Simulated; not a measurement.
# Ca3NP, a composed functional: a self-consistent calculation at fixed positions

Program: an electronic-structure code (development build), plane waves with its own PAW datasets. The cell matches entry 1527232 of the Crystallography Open Database, at 0.975 times its volume per atom.

## Input

Lengths are in Å, energies in eV and positions fractional. Keys for the starting density, mixing and convergence are left out.

```yaml
crystal:
  lattice:
    - [4.690483, 0.0, 0.0]
    - [0.0, 4.690483, 0.0]
    - [0.0, 0.0, 4.690483]
  atoms:
    - { symbol: Ca, position: [0.0, 0.5, 0.5] }
    - { symbol: Ca, position: [0.5, 0.0, 0.5] }
    - { symbol: Ca, position: [0.5, 0.5, 0.0] }
    - { symbol: "N", position: [0.5, 0.5, 0.5] }
    - { symbol: P, position: [0.0, 0.0, 0.0] }
kpoints:
  mp_grid: { grid: [4, 4, 4], shift: [0.0, 0.0, 0.0] }
magnetization:
  spin_polarized: false
scf:
  occupations: { method: gaussian, width: 0.0296 }
  lower_state_search: "off"
hamiltonian:
  pseudopotentials: { kind: paw }
  xc: { exchange: { pbe: 0.27, b88: 0.73 }, correlation: pbesol }
basis:
  ecutwfc: 420
```

## Result

- Free energy: -6622.6621 eV per cell, -1324.5324 eV per atom (its zero depends on the PAW datasets)
- Energy extrapolated to zero smearing: -6622.6621 eV per cell
- Valence electrons: 40
- k-points at the start of the run: 10
- Spin: not polarised

Electrons near each atom are the smooth valence density's integral over a sphere (radii in Å: Ca 1.40, N 1.02, P 1.39). The spheres may overlap, only waves up to 11 Å⁻¹ are summed, and the values aren't ionic charges.

| Atom | Electrons |
|---|---|
| Ca 1 | 8.61 |
| Ca 2 | 8.61 |
| Ca 3 | 8.61 |
| N 4 | 4.86 |
| P 5 | 4.33 |

Long-wave Fourier components of the smooth valence density, as its integral over the cell times exp(-iG·r), in electrons:

| h k l | d, Å | Re | Im |
|---|---|---|---|
| 0 0 1 | 4.691 | -8.63 | 0.00 |
| 0 1 0 | 4.691 | -8.63 | 0.00 |
| 1 0 0 | 4.691 | -8.63 | 0.00 |
| 0 1 1 | 3.317 | 0.12 | 0.00 |
| 0 1 -1 | 3.317 | 0.12 | 0.00 |
| 1 0 1 | 3.317 | 0.12 | 0.00 |
| 1 0 -1 | 3.317 | 0.12 | 0.00 |
| 1 1 0 | 3.317 | 0.12 | 0.00 |
| 1 -1 0 | 3.317 | 0.12 | 0.00 |
| 1 1 1 | 2.708 | 13.6 | 0.00 |
| 1 1 -1 | 2.708 | 13.6 | 0.00 |
| 1 -1 1 | 2.708 | 13.6 | 0.00 |
| 1 -1 -1 | 2.708 | 13.6 | 0.00 |
| 0 0 2 | 2.345 | 16.8 | 0.00 |

This state isn't known to be the ground state.
